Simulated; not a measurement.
# Cu2S2Fe2O2, PBE +U: a self-consistent calculation at fixed positions

Program: an electronic-structure code (development build), plane waves with its own PAW datasets. The cell matches entry 7129253 of the Crystallography Open Database, at 1.027 times its volume per atom.

## Input

Lengths are in Å, energies in eV and positions fractional. Keys for the starting density, mixing and convergence are left out.

```yaml
crystal:
  lattice:
    - [3.85610266, 0.0, 0.0]
    - [0.0, 3.85610266, 0.0]
    - [0.0, 0.0, 8.72236517]
  atoms:
    - { symbol: Cu, position: [0.75, 0.25, 0.5] }
    - { symbol: Cu, position: [0.25, 0.75, 0.5] }
    - { symbol: S, position: [0.25, 0.25, 0.3442] }
    - { symbol: S, position: [0.75, 0.75, 0.6558] }
    - { symbol: Fe, position: [0.25, 0.75, 0.0] }
    - { symbol: Fe, position: [0.75, 0.25, 0.0] }
    - { symbol: O, position: [0.25, 0.25, 0.9256] }
    - { symbol: O, position: [0.75, 0.75, 0.0744] }
kpoints:
  mp_grid: { grid: [5, 5, 2], shift: [0.0, 0.0, 0.5] }
magnetization:
  spin_polarized: true
scf:
  occupations: { method: fermi_dirac, width: 0.1411 }
hamiltonian:
  pseudopotentials: { kind: paw }
  xc: pbe
  hubbard:
    projectors: all-electron-ortho-atomic
    sites:
      - { species: Cu, l: d, u: 6.91, j: 0.79 }
      - { species: Fe, l: d, u: 5.82, j: 0.62 }
basis:
  ecutwfc: 420
```

## Result

- Free energy: -25143.8342 eV per cell, -3142.9793 eV per atom (its zero depends on the PAW datasets)
- Energy extrapolated to zero smearing: -25143.6796 eV per cell
- Valence electrons: 94
- k-points at the start of the run: 25 (the crystal's symmetry wasn't imposed)
- Spin: collinear
- Total spin moment of the cell: about 0.0 μB

Electrons near each atom are the smooth valence density's integral over a sphere (radii in Å: Cu 1.40, S 1.32, Fe 1.40, O 0.95). The spheres may overlap, only waves up to 11 Å⁻¹ are summed, and the values aren't ionic charges. The spin moments are the program's own, from other spheres that don't overlap.

| Atom | Electrons | Spin moment, μB |
|---|---|---|
| Cu 1 | 18.73 | 0.00 |
| Cu 2 | 18.73 | 0.00 |
| S 3 | 5.24 | 0.00 |
| S 4 | 5.24 | 0.00 |
| Fe 5 | 15.54 | -3.34 |
| Fe 6 | 15.54 | 3.34 |
| O 7 | 5.70 | 0.00 |
| O 8 | 5.70 | 0.00 |

Long-wave Fourier components of the smooth valence density, as its integral over the cell times exp(-iG·r), in electrons:

| h k l | d, Å | Re | Im |
|---|---|---|---|
| 0 0 1 | 8.722 | -1.97 | 0.00 |
| 0 0 2 | 4.361 | 62.6 | 0.00 |
| 0 1 1 | 3.527 | -0.90 | 0.00 |
| 0 1 -1 | 3.527 | 0.90 | 0.00 |
| 1 0 1 | 3.527 | -0.90 | 0.00 |
| 1 0 -1 | 3.527 | 0.90 | 0.00 |
| 0 0 3 | 2.908 | -0.45 | 0.00 |
| 0 1 2 | 2.889 | 11.5 | 0.00 |
| 0 1 -2 | 2.889 | -11.5 | 0.00 |
| 1 0 2 | 2.889 | 11.5 | 0.00 |
| 1 0 -2 | 2.889 | -11.5 | 0.00 |
| 1 1 0 | 2.727 | 36.5 | 0.00 |
| 1 -1 0 | 2.727 | -36.5 | 0.00 |
| 1 1 1 | 2.603 | -11.4 | 0.00 |

This state isn't known to be the ground state.
